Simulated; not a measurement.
# I, LC-ωPBE: a self-consistent calculation at fixed positions

Program: an electronic-structure code (development build), plane waves with its own PAW datasets. The system is an isolated atom, molecule or cluster in a periodic box.

## Input

Lengths are in Å, energies in eV and positions fractional. Keys for the starting density, mixing and convergence are left out.

```yaml
crystal:
  lattice:
    - [9.36505, 0.0, 0.0]
    - [0.0, 9.36505, 0.0]
    - [0.0, 0.0, 9.36505]
  atoms:
    - { symbol: I, position: [0.5, 0.5, 0.5], spin: 1.0 }
kpoints:
  mp_grid: { grid: [1, 1, 1], shift: [0, 0, 0] }
magnetization:
  spin_polarized: true
scf:
  occupations: { method: fermi_dirac }
hamiltonian:
  pseudopotentials: { kind: paw }
  xc: lc_wpbe
basis:
  ecutwfc: 420
```

## Result

- Free energy: -7509.9168 eV per cell, -7509.9168 eV per atom (its zero depends on the PAW datasets)
- Energy extrapolated to zero smearing: -7509.9168 eV per cell
- Valence electrons: 17
- k-points at the start of the run: 1
- Spin: collinear
- Total spin moment of the cell: about 1.0 μB

Electrons near each atom are the smooth valence density's integral over a sphere (radii in Å: I 1.40). The spheres may overlap, only waves up to 11 Å⁻¹ are summed, and the values aren't ionic charges. The spin moments are the program's own, from other spheres that don't overlap.

| Atom | Electrons | Spin moment, μB |
|---|---|---|
| I 1 | 14.91 | 1.00 |

Long-wave Fourier components of the smooth valence density, as its integral over the cell times exp(-iG·r), in electrons:

| h k l | d, Å | Re | Im |
|---|---|---|---|
| 0 0 1 | 9.365 | -16.0 | 0.00 |
| 0 1 0 | 9.365 | -15.9 | 0.00 |
| 1 0 0 | 9.365 | -16.0 | 0.00 |
| 0 1 1 | 6.622 | 14.9 | 0.00 |
| 0 1 -1 | 6.622 | 15.0 | 0.00 |
| 1 0 1 | 6.622 | 14.9 | 0.00 |
| 1 0 -1 | 6.622 | 15.1 | 0.00 |
| 1 1 0 | 6.622 | 15.0 | 0.00 |
| 1 -1 0 | 6.622 | 14.9 | 0.00 |
| 1 1 1 | 5.407 | -14.0 | 0.00 |
| 1 1 -1 | 5.407 | -14.3 | 0.00 |
| 1 -1 1 | 5.407 | -14.0 | 0.00 |
| 1 -1 -1 | 5.407 | -14.1 | 0.00 |
| 0 0 2 | 4.683 | 13.4 | 0.00 |

This state isn't known to be the ground state.
